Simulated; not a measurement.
# ErReO6Ba2, PBE: a self-consistent calculation at fixed positions

Program: an electronic-structure code (development build), plane waves with its own PAW datasets. The cell is a known structure type with other elements put in, at an estimated volume. It was generated, and needn't be a real material.

## Input

Lengths are in Å, energies in eV and positions fractional. Keys for the starting density, mixing and convergence are left out.

```yaml
crystal:
  lattice:
    - [0.0, 4.17601943, 4.17601943]
    - [4.17601943, 0.0, 4.17601943]
    - [4.17601943, 4.17601943, 0.0]
  atoms:
    - { symbol: Er, position: [0.5, 0.5, 0.5] }
    - { symbol: Re, position: [0.0, 0.0, 0.0] }
    - { symbol: O, position: [0.75, 0.25, 0.25] }
    - { symbol: O, position: [0.25, 0.75, 0.25] }
    - { symbol: O, position: [0.25, 0.75, 0.75] }
    - { symbol: O, position: [0.75, 0.25, 0.75] }
    - { symbol: O, position: [0.25, 0.25, 0.75] }
    - { symbol: O, position: [0.75, 0.75, 0.25] }
    - { symbol: Ba, position: [0.25, 0.25, 0.25] }
    - { symbol: Ba, position: [0.75, 0.75, 0.75] }
kpoints:
  mp_grid: { grid: [4, 4, 4], shift: [0.0, 0.0, 0.0] }
magnetization:
  spin_polarized: true
scf:
  occupations: { method: fermi_dirac }
hamiltonian:
  pseudopotentials: { kind: paw }
  xc: pbe
basis:
  ecutwfc: 420
```

## Result

- Free energy: -38268.6717 eV per cell, -3826.8672 eV per atom (its zero depends on the PAW datasets)
- Energy extrapolated to zero smearing: -38268.5984 eV per cell
- Valence electrons: 93
- k-points at the start of the run: 36 (the crystal's symmetry wasn't imposed)
- Spin: collinear
- Total spin moment of the cell: about 1.1 μB

Electrons near each atom are the smooth valence density's integral over a sphere (radii in Å: Er 1.40, Re 1.40, O 0.95, Ba 1.40). The spheres may overlap, only waves up to 11 Å⁻¹ are summed, and the values aren't ionic charges. The spin moments are the program's own, from other spheres that don't overlap.

| Atom | Electrons | Spin moment, μB |
|---|---|---|
| Er 1 | 20.69 | 2.87 |
| Re 2 | 13.61 | -0.98 |
| O 3 | 5.69 | -0.02 |
| O 4 | 5.69 | -0.02 |
| O 5 | 5.69 | -0.02 |
| O 6 | 5.69 | -0.02 |
| O 7 | 5.69 | -0.02 |
| O 8 | 5.69 | -0.02 |
| Ba 9 | 7.37 | -0.01 |
| Ba 10 | 7.37 | -0.01 |

Long-wave Fourier components of the smooth valence density, as its integral over the cell times exp(-iG·r), in electrons:

| h k l | d, Å | Re | Im |
|---|---|---|---|
| 0 0 1 | 4.822 | -6.77 | 0.00 |
| 0 1 0 | 4.822 | -6.78 | 0.00 |
| 1 0 0 | 4.822 | -6.77 | 0.00 |
| 1 1 1 | 4.822 | -6.77 | 0.00 |
| 0 1 1 | 4.176 | 27.3 | 0.00 |
| 1 0 1 | 4.176 | 27.3 | 0.00 |
| 1 1 0 | 4.176 | 27.3 | 0.00 |
| 0 1 -1 | 2.953 | 19.9 | 0.00 |
| 1 0 -1 | 2.953 | 19.9 | 0.00 |
| 1 1 2 | 2.953 | 19.9 | 0.00 |
| 1 -1 0 | 2.953 | 19.9 | 0.00 |
| 1 2 1 | 2.953 | 19.9 | 0.00 |
| 2 1 1 | 2.953 | 19.9 | 0.00 |
| 0 1 2 | 2.518 | -6.16 | 0.00 |

This state isn't known to be the ground state. An open f shell has many self-consistent states, and a run often ends in a higher one.
